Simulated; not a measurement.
# Zn6V2N8, a composed functional: a self-consistent calculation at fixed positions

Program: an electronic-structure code (development build), plane waves with its own PAW datasets. The cell is a known structure type with other elements put in, then strained and with its atoms displaced. It was generated, and needn't be a real material.

## Input

Lengths are in Å, energies in eV and positions fractional. Keys for the starting density, mixing and convergence are left out.

```yaml
crystal:
  lattice:
    - [6.761703, 0.04701, 0.006991]
    - [0.040722, 5.756568, 0.007713]
    - [0.00567, 0.007221, 5.426212]
  atoms:
    - { symbol: Zn, position: [0.249345, 0.83512, 0.67419] }
    - { symbol: Zn, position: [0.257962, 0.180103, 0.145861] }
    - { symbol: Zn, position: [0.75659, 0.836764, 0.652503] }
    - { symbol: Zn, position: [0.738848, 0.184422, 0.143065] }
    - { symbol: Zn, position: [0.990331, 0.324337, 0.661886] }
    - { symbol: Zn, position: [0.526342, 0.680396, 0.180596] }
    - { symbol: V, position: [0.026046, 0.682884, 0.15392] }
    - { symbol: V, position: [0.499825, 0.344308, 0.630463] }
    - { symbol: "N", position: [0.767204, 0.82893, 0.024807] }
    - { symbol: "N", position: [0.733721, 0.169143, 0.525534] }
    - { symbol: "N", position: [0.251601, 0.829753, 0.051358] }
    - { symbol: "N", position: [0.257518, 0.138511, 0.530023] }
    - { symbol: "N", position: [0.007268, 0.28559, 0.091682] }
    - { symbol: "N", position: [0.503845, 0.700016, 0.584834] }
    - { symbol: "N", position: [0.008549, 0.673368, 0.595097] }
    - { symbol: "N", position: [0.500974, 0.313116, 0.083582] }
kpoints:
  mp_grid: { grid: [3, 3, 4], shift: [0.0, 0.0, 0.0] }
magnetization:
  spin_polarized: false
scf:
  occupations: { method: gaussian, width: 0.1936 }
  lower_state_search: "off"
hamiltonian:
  pseudopotentials: { kind: paw }
  xc: { exchange: r2scan, correlation: pbesol }
basis:
  ecutwfc: 500
```

## Result

- Free energy: -28909.5948 eV per cell, -1806.8497 eV per atom (its zero depends on the PAW datasets)
- Energy extrapolated to zero smearing: -28909.4946 eV per cell
- Valence electrons: 138
- k-points at the start of the run: 19
- Spin: not polarised

Electrons near each atom are the smooth valence density's integral over a sphere (radii in Å: Zn 1.40, V 1.40, N 1.02). The spheres may overlap, only waves up to 11 Å⁻¹ are summed, and the values aren't ionic charges.

| Atom | Electrons |
|---|---|
| Zn 1 | 12.04 |
| Zn 2 | 12.17 |
| Zn 3 | 11.89 |
| Zn 4 | 12.06 |
| Zn 5 | 11.27 |
| Zn 6 | 11.32 |
| V 7 | 12.15 |
| V 8 | 12.07 |
| N 9 | 4.77 |
| N 10 | 4.82 |
| N 11 | 4.88 |
| N 12 | 4.76 |
| N 13 | 4.79 |
| N 14 | 4.84 |
| N 15 | 4.78 |
| N 16 | 4.89 |

Long-wave Fourier components of the smooth valence density, as its integral over the cell times exp(-iG·r), in electrons:

| h k l | d, Å | Re | Im |
|---|---|---|---|
| 1 0 0 | 6.761 | -1.09 | 0.19 |
| 0 1 0 | 5.756 | 2.93 | 0.20 |
| 0 0 1 | 5.426 | -0.35 | -0.66 |
| 1 1 0 | 4.414 | 2.00 | 0.65 |
| 1 -1 0 | 4.353 | -0.22 | -2.76 |
| 1 0 1 | 4.236 | 2.86 | 1.42 |
| 1 0 -1 | 4.228 | 3.62 | -4.29 |
| 0 1 1 | 3.954 | -3.27 | 0.95 |
| 0 1 -1 | 3.943 | 6.28 | -0.95 |
| 1 1 1 | 3.430 | 0.53 | 1.26 |
| 1 1 -1 | 3.418 | -1.20 | 0.80 |
| 1 -1 -1 | 3.397 | 0.08 | 0.48 |
| 1 -1 1 | 3.394 | -1.65 | -1.90 |
| 2 0 0 | 3.381 | -0.80 | -4.87 |

This state isn't known to be the ground state.
